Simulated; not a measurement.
# F12Ta2Ag, a composed functional: a self-consistent calculation at fixed positions

Program: an electronic-structure code (development build), plane waves with its own PAW datasets. The cell is a slab in vacuum. It was generated, and needn't be a real material.

## Input

Lengths are in Å, energies in eV and positions fractional. Keys for the starting density, mixing and convergence are left out.

```yaml
crystal:
  lattice:
    - [5.302591, 0.0, 0.0]
    - [-2.329498, -8.524692, 0.0]
    - [0.0, 0.0, 12.876471]
  atoms:
    - { symbol: F, position: [0.952463, 0.150332, 0.19785] }
    - { symbol: F, position: [0.319014, 0.86614, 0.028907] }
    - { symbol: F, position: [0.704585, 0.262052, 0.341255] }
    - { symbol: F, position: [0.011377, 0.827308, 0.253448] }
    - { symbol: F, position: [0.001059, 0.468823, 0.217815] }
    - { symbol: F, position: [0.277634, 0.567063, 0.014932] }
    - { symbol: F, position: [0.494687, 0.392193, 0.189158] }
    - { symbol: F, position: [0.775518, 0.627686, 0.041986] }
    - { symbol: F, position: [0.483418, 0.110755, 0.175974] }
    - { symbol: F, position: [0.805515, 0.919836, 0.046228] }
    - { symbol: Ta, position: [0.758629, 0.290506, 0.19457] }
    - { symbol: Ta, position: [0.541837, 0.741756, 0.038118] }
    - { symbol: F, position: [0.799206, 0.287073, 0.057188] }
    - { symbol: F, position: [0.482696, 0.747978, 0.177676] }
    - { symbol: Ag, position: [0.145145, 0.024818, 0.111601] }
kpoints:
  mp_grid: { grid: [4, 2, 1], shift: [0.0, 0.5, 0.0] }
magnetization:
  spin_polarized: false
scf:
  occupations: { method: fermi_dirac }
  lower_state_search: "off"
hamiltonian:
  pseudopotentials: { kind: paw }
  xc:
    exchange: { pbe: { weight: 1.0, kappa: 1.26, mu: 0.2551 } }
    correlation: lda
basis:
  ecutwfc: 420
```

## Result

- Free energy: -37714.5060 eV per cell, -2514.3004 eV per atom (its zero depends on the PAW datasets)
- Energy extrapolated to zero smearing: -37714.3725 eV per cell
- Valence electrons: 129
- k-points at the start of the run: 4
- Spin: not polarised

Electrons near each atom are the smooth valence density's integral over a sphere (radii in Å: F 0.96, Ta 1.40, Ag 1.40). The spheres may overlap, only waves up to 11 Å⁻¹ are summed, and the values aren't ionic charges.

| Atom | Electrons |
|---|---|
| F 1 | 6.90 |
| F 2 | 6.86 |
| F 3 | 6.75 |
| F 4 | 6.50 |
| F 5 | 6.82 |
| F 6 | 6.78 |
| F 7 | 6.80 |
| F 8 | 6.81 |
| F 9 | 6.89 |
| F 10 | 6.89 |
| Ta 11 | 13.15 |
| Ta 12 | 12.88 |
| F 13 | 6.85 |
| F 14 | 6.72 |
| Ag 15 | 18.27 |

Long-wave Fourier components of the smooth valence density, as its integral over the cell times exp(-iG·r), in electrons:

| h k l | d, Å | Re | Im |
|---|---|---|---|
| 0 0 1 | 12.877 | 71.7 | -79.7 |
| 0 1 0 | 8.525 | 11.7 | -2.69 |
| 0 1 1 | 7.108 | -5.83 | 6.85 |
| 0 1 -1 | 7.108 | 25.6 | 23.1 |
| 0 0 2 | 6.438 | -0.58 | -58.8 |
| 0 1 2 | 5.138 | 1.88 | 12.9 |
| 0 1 -2 | 5.138 | 3.55 | 42.3 |
| 1 0 0 | 5.115 | 0.71 | 11.7 |
| 1 -1 0 | 5.007 | -8.01 | -3.12 |
| 1 0 1 | 4.754 | 6.39 | -7.11 |
| 1 0 -1 | 4.754 | -13.8 | 3.13 |
| 1 -1 1 | 4.667 | -3.79 | 14.0 |
| 1 -1 -1 | 4.667 | 14.3 | -1.67 |
| 0 0 3 | 4.292 | -5.81 | -15.4 |

This state isn't known to be the ground state.
